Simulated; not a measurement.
# Ba6N4Ge4, PBEsol: a self-consistent calculation at fixed positions

Program: an electronic-structure code (development build), plane waves with its own PAW datasets. The cell is strained, with displaced atoms. It was generated, and needn't be a real material.

## Input

Lengths are in Å, energies in eV and positions fractional. Keys for the starting density, mixing and convergence are left out.

```yaml
crystal:
  lattice:
    - [9.007691, 0.327725, -0.295687]
    - [0.137862, 4.013926, 0.092921]
    - [-4.077355, 0.075355, 9.462035]
  atoms:
    - { symbol: Ba, position: [0.033632, 0.242534, 0.174736] }
    - { symbol: Ba, position: [0.969064, 0.753706, 0.81977] }
    - { symbol: "N", position: [0.076236, 0.245493, 0.679478] }
    - { symbol: "N", position: [0.933838, 0.751065, 0.334918] }
    - { symbol: "N", position: [0.178311, 0.241434, 0.001526] }
    - { symbol: "N", position: [0.814529, 0.740533, 0.994047] }
    - { symbol: Ge, position: [0.243973, 0.248184, 0.847088] }
    - { symbol: Ge, position: [0.761326, 0.745959, 0.154757] }
    - { symbol: Ge, position: [0.414648, 0.243185, 0.450872] }
    - { symbol: Ge, position: [0.57194, 0.743975, 0.554077] }
    - { symbol: Ba, position: [0.612075, 0.25191, 0.865583] }
    - { symbol: Ba, position: [0.3894, 0.774157, 0.144736] }
    - { symbol: Ba, position: [0.809245, 0.26401, 0.438305] }
    - { symbol: Ba, position: [0.191343, 0.743982, 0.561532] }
kpoints:
  mp_grid: { grid: [3, 5, 2], shift: [0.5, 0.0, 0.0] }
magnetization:
  spin_polarized: false
scf:
  occupations: { method: fermi_dirac, width: 0.0117 }
  lower_state_search: "off"
hamiltonian:
  pseudopotentials: { kind: paw }
  xc: pbesol
basis:
  ecutwfc: 420
```

## Result

- Free energy: -53712.0815 eV per cell, -3836.5773 eV per atom (its zero depends on the PAW datasets)
- Energy extrapolated to zero smearing: -53712.0809 eV per cell
- Valence electrons: 136
- k-points at the start of the run: 16
- Spin: not polarised

Electrons near each atom are the smooth valence density's integral over a sphere (radii in Å: Ba 1.40, N 1.02, Ge 1.40). The spheres may overlap, only waves up to 11 Å⁻¹ are summed, and the values aren't ionic charges.

| Atom | Electrons |
|---|---|
| Ba 1 | 7.47 |
| Ba 2 | 7.47 |
| N 3 | 4.90 |
| N 4 | 4.81 |
| N 5 | 4.78 |
| N 6 | 4.77 |
| Ge 7 | 13.77 |
| Ge 8 | 13.55 |
| Ge 9 | 13.03 |
| Ge 10 | 13.01 |
| Ba 11 | 7.44 |
| Ba 12 | 7.43 |
| Ba 13 | 7.44 |
| Ba 14 | 7.46 |

Long-wave Fourier components of the smooth valence density, as its integral over the cell times exp(-iG·r), in electrons:

| h k l | d, Å | Re | Im |
|---|---|---|---|
| 0 0 1 | 9.315 | -2.35 | 0.42 |
| 1 0 0 | 8.134 | 0.66 | -1.29 |
| 1 0 -1 | 8.068 | 0.42 | 1.44 |
| 1 0 1 | 5.136 | 30.9 | 0.66 |
| 1 0 -2 | 5.086 | -27.7 | -0.94 |
| 0 0 2 | 4.657 | 13.7 | 0.11 |
| 2 0 -1 | 4.498 | -41.1 | -1.95 |
| 2 0 0 | 4.067 | -6.32 | 1.01 |
| 2 0 -2 | 4.034 | 10.3 | 1.80 |
| 0 1 0 | 4.003 | 0.39 | -0.07 |
| 0 1 1 | 3.745 | 13.5 | -1.31 |
| 1 1 0 | 3.717 | -29.9 | -2.16 |
| 1 1 -1 | 3.645 | -10.7 | -0.75 |
| 0 1 -1 | 3.613 | -11.6 | -0.28 |

This state isn't known to be the ground state.
